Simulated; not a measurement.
# I2NSe5H3, r2SCAN with spin-orbit coupling: a self-consistent calculation at fixed positions

Program: an electronic-structure code (development build), plane waves with its own PAW datasets. The cell is a known structure type with other elements put in, at an estimated volume. It was generated, and needn't be a real material.

## Input

Lengths are in Å, energies in eV and positions fractional. Keys for the starting density, mixing and convergence are left out.

```yaml
crystal:
  lattice:
    - [-4.052691, 0.0, 3.69054]
    - [4.052691, 0.0, 3.69054]
    - [0.0, 10.132471, 3.69054]
  atoms:
    - { symbol: I, position: [0.02609, 0.02609, 0.65822] }
    - { symbol: I, position: [0.68431, 0.68431, 0.34178] }
    - { symbol: "N", position: [0.7865, 0.7865, 0.0] }
    - { symbol: Se, position: [0.7396, 0.7396, 0.8684] }
    - { symbol: Se, position: [0.608, 0.608, 0.1316] }
    - { symbol: Se, position: [0.5213, 0.5213, 0.858] }
    - { symbol: Se, position: [0.3793, 0.3793, 0.142] }
    - { symbol: H, position: [0.493913, 0.493913, 0.747531] }
    - { symbol: H, position: [0.241444, 0.241444, 0.252469] }
    - { symbol: Se, position: [0.342, 0.342, 0.0] }
    - { symbol: H, position: [0.169305, 0.169305, 0.0] }
kpoints:
  mp_grid: { grid: [4, 4, 2], shift: [0.5, 0.5, 0.5] }
magnetization:
  noncollinear: true
  spin_orbit: true
scf:
  occupations: { method: fermi_dirac }
hamiltonian:
  pseudopotentials: { kind: paw_fr }
  xc: r2scan
basis:
  ecutwfc: 500
```

## Result

- Free energy: -42780.9094 eV per cell, -3889.1736 eV per atom (its zero depends on the PAW datasets)
- Energy extrapolated to zero smearing: -42780.8353 eV per cell
- Valence electrons: 122
- k-points at the start of the run: 10
- Spin: spinor wavefunctions, with every site's spin moment under 0.01 μB

Electrons near each atom are the smooth valence density's integral over a sphere (radii in Å: I 1.40, N 1.02, Se 1.40, H 0.66). The spheres may overlap, only waves up to 11 Å⁻¹ are summed, and the values aren't ionic charges.

| Atom | Electrons |
|---|---|
| I 1 | 15.15 |
| I 2 | 15.15 |
| N 3 | 5.67 |
| Se 4 | 18.49 |
| Se 5 | 18.49 |
| Se 6 | 20.00 |
| Se 7 | 20.00 |
| H 8 | 0.91 |
| H 9 | 0.91 |
| Se 10 | 20.17 |
| H 11 | 0.93 |

Long-wave Fourier components of the smooth valence density, as its integral over the cell times exp(-iG·r), in electrons:

| h k l | d, Å | Re | Im |
|---|---|---|---|
| 0 0 1 | 10.133 | 43.1 | 0.00 |
| 0 1 0 | 5.270 | -33.8 | 16.7 |
| 0 1 1 | 5.270 | -33.8 | 16.7 |
| 1 0 0 | 5.270 | -33.8 | 16.7 |
| 1 0 1 | 5.270 | -33.8 | 16.7 |
| 0 0 2 | 5.066 | -1.97 | 0.00 |
| 0 1 2 | 4.245 | -30.3 | -21.3 |
| 0 1 -1 | 4.245 | -30.3 | -21.3 |
| 1 0 2 | 4.245 | -30.3 | -21.3 |
| 1 0 -1 | 4.245 | -30.3 | -21.3 |
| 1 -1 0 | 4.053 | 94.6 | 0.00 |
| 1 -1 1 | 3.763 | 36.0 | 0.00 |
| 1 -1 -1 | 3.763 | 36.0 | 0.00 |
| 1 1 1 | 3.691 | -8.90 | 30.9 |

This state isn't known to be the ground state.
